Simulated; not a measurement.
# Si4Ir4, PBE with spin-orbit coupling: a self-consistent calculation at fixed positions

Program: an electronic-structure code (development build), plane waves with its own PAW datasets. The cell matches entry 1527672 of the Crystallography Open Database, at 0.983 times its volume per atom.

## Input

Lengths are in Å, energies in eV and positions fractional. Keys for the starting density, mixing and convergence are left out.

```yaml
crystal:
  lattice:
    - [5.52541484, 0.0, 0.0]
    - [0.0, 3.19217471, 0.0]
    - [0.0, 0.0, 6.23622298]
  atoms:
    - { symbol: Si, position: [0.19, 0.25, 0.57] }
    - { symbol: Si, position: [0.31, 0.75, 0.07] }
    - { symbol: Si, position: [0.69, 0.25, 0.93] }
    - { symbol: Si, position: [0.81, 0.75, 0.43] }
    - { symbol: Ir, position: [0.005, 0.25, 0.2], spin: 1, spin_axis: [-0.44772, 0.58259, -0.67833] }
    - { symbol: Ir, position: [0.495, 0.75, 0.7], spin: 1, spin_axis: [-0.44772, 0.58259, -0.67833] }
    - { symbol: Ir, position: [0.505, 0.25, 0.3], spin: 1, spin_axis: [-0.44772, 0.58259, -0.67833] }
    - { symbol: Ir, position: [0.995, 0.75, 0.8], spin: 1, spin_axis: [-0.44772, 0.58259, -0.67833] }
kpoints:
  mp_grid: { grid: [3, 6, 3], shift: [0.5, 0.5, 0.5] }
magnetization:
  noncollinear: true
  spin_orbit: true
scf:
  occupations: { method: cold, width: 0.0358 }
hamiltonian:
  pseudopotentials: { kind: paw_fr }
  xc: pbe
basis:
  ecutwfc: 420
```

## Result

- Free energy: -50416.8178 eV per cell, -6302.1022 eV per atom (its zero depends on the PAW datasets)
- Energy extrapolated to zero smearing: -50416.8181 eV per cell
- Valence electrons: 84
- k-points at the start of the run: 27
- Spin: spinor wavefunctions, with every site's spin moment under 0.01 μB

Electrons near each atom are the smooth valence density's integral over a sphere (radii in Å: Si 1.40, Ir 1.40). The spheres may overlap, only waves up to 11 Å⁻¹ are summed, and the values aren't ionic charges.

| Atom | Electrons |
|---|---|
| Si 1 | 4.11 |
| Si 2 | 4.11 |
| Si 3 | 4.11 |
| Si 4 | 4.11 |
| Ir 5 | 16.40 |
| Ir 6 | 16.40 |
| Ir 7 | 16.40 |
| Ir 8 | 16.40 |

Long-wave Fourier components of the smooth valence density, as its integral over the cell times exp(-iG·r), in electrons:

| h k l | d, Å | Re | Im |
|---|---|---|---|
| 1 0 1 | 4.136 | 12.9 | 0.00 |
| 1 0 -1 | 4.136 | 12.9 | 0.00 |
| 0 0 2 | 3.118 | -30.5 | 0.00 |
| 0 1 1 | 2.841 | -34.2 | 0.00 |
| 0 1 -1 | 2.841 | 34.2 | 0.00 |
| 2 0 0 | 2.763 | 34.1 | 0.00 |
| 1 0 2 | 2.716 | -2.77 | 0.00 |
| 1 0 -2 | 2.716 | 2.77 | 0.00 |
| 1 1 1 | 2.527 | 1.55 | 0.00 |
| 1 1 -1 | 2.527 | 1.55 | 0.00 |
| 1 -1 1 | 2.527 | -1.55 | 0.00 |
| 1 -1 -1 | 2.527 | -1.55 | 0.00 |
| 2 0 1 | 2.526 | -1.29 | 0.00 |
| 2 0 -1 | 2.526 | 1.29 | 0.00 |

This state isn't known to be the ground state.
